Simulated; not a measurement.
# Mn2, PBEsol: a self-consistent calculation at fixed positions

Program: an electronic-structure code (development build), plane waves with its own PAW datasets. The cell is a known structure type with other elements put in, at an estimated volume. It was generated, and needn't be a real material.

## Input

Lengths are in Å, energies in eV and positions fractional. Keys for the starting density, mixing and convergence are left out.

```yaml
crystal:
  lattice:
    - [2.66397682, 0.0, 0.0]
    - [-1.33198841, 2.30707161, 0.0]
    - [0.0, 0.0, 4.31564246]
  atoms:
    - { symbol: Mn, position: [0.333333333, 0.666666667, 0.25], spin: 2.59, spin_axis: [0.0, 0.0, 1.0] }
    - { symbol: Mn, position: [0.666666667, 0.333333333, 0.75], spin: 2.59, spin_axis: [0.84919, 0.0, 0.52809] }
kpoints:
  mp_grid: { grid: [8, 8, 4], shift: [0.0, 0.0, 0.5] }
magnetization:
  noncollinear: true
  spin_orbit: false
scf:
  occupations: { method: fermi_dirac, width: 0.0401 }
hamiltonian:
  pseudopotentials: { kind: paw }
  xc: pbesol
basis:
  ecutwfc: 420
```

## Result

The moments were held by a constraint that the input above leaves out: spin_locking {"lock_directions": true}.

- Free energy: -7736.5183 eV per cell, -3868.2592 eV per atom (its zero depends on the PAW datasets)
- Energy extrapolated to zero smearing: -7736.5102 eV per cell
- Valence electrons: 30
- k-points at the start of the run: 20
- Spin: spinor wavefunctions, with every site's spin moment under 0.01 μB

Electrons near each atom are the smooth valence density's integral over a sphere (radii in Å: Mn 1.40). The spheres may overlap, only waves up to 11 Å⁻¹ are summed, and the values aren't ionic charges.

| Atom | Electrons |
|---|---|
| Mn 1 | 14.60 |
| Mn 2 | 14.60 |

Long-wave Fourier components of the smooth valence density, as its integral over the cell times exp(-iG·r), in electrons:

| h k l | d, Å | Re | Im |
|---|---|---|---|
| 0 1 0 | 2.307 | -8.49 | 0.00 |
| 1 0 0 | 2.307 | -8.49 | 0.00 |
| 1 -1 0 | 2.307 | -8.49 | 0.00 |
| 0 0 2 | 2.158 | -16.0 | 0.00 |
| 0 1 1 | 2.035 | 13.0 | 0.00 |
| 0 1 -1 | 2.035 | -13.0 | 0.00 |
| 1 0 1 | 2.035 | -13.0 | 0.00 |
| 1 0 -1 | 2.035 | 13.0 | 0.00 |
| 1 -1 1 | 2.035 | 13.0 | 0.00 |
| 1 -1 -1 | 2.035 | -13.0 | 0.00 |
| 0 1 2 | 1.576 | 5.57 | 0.00 |
| 0 1 -2 | 1.576 | 5.57 | 0.00 |
| 1 0 2 | 1.576 | 5.57 | 0.00 |
| 1 0 -2 | 1.576 | 5.57 | 0.00 |
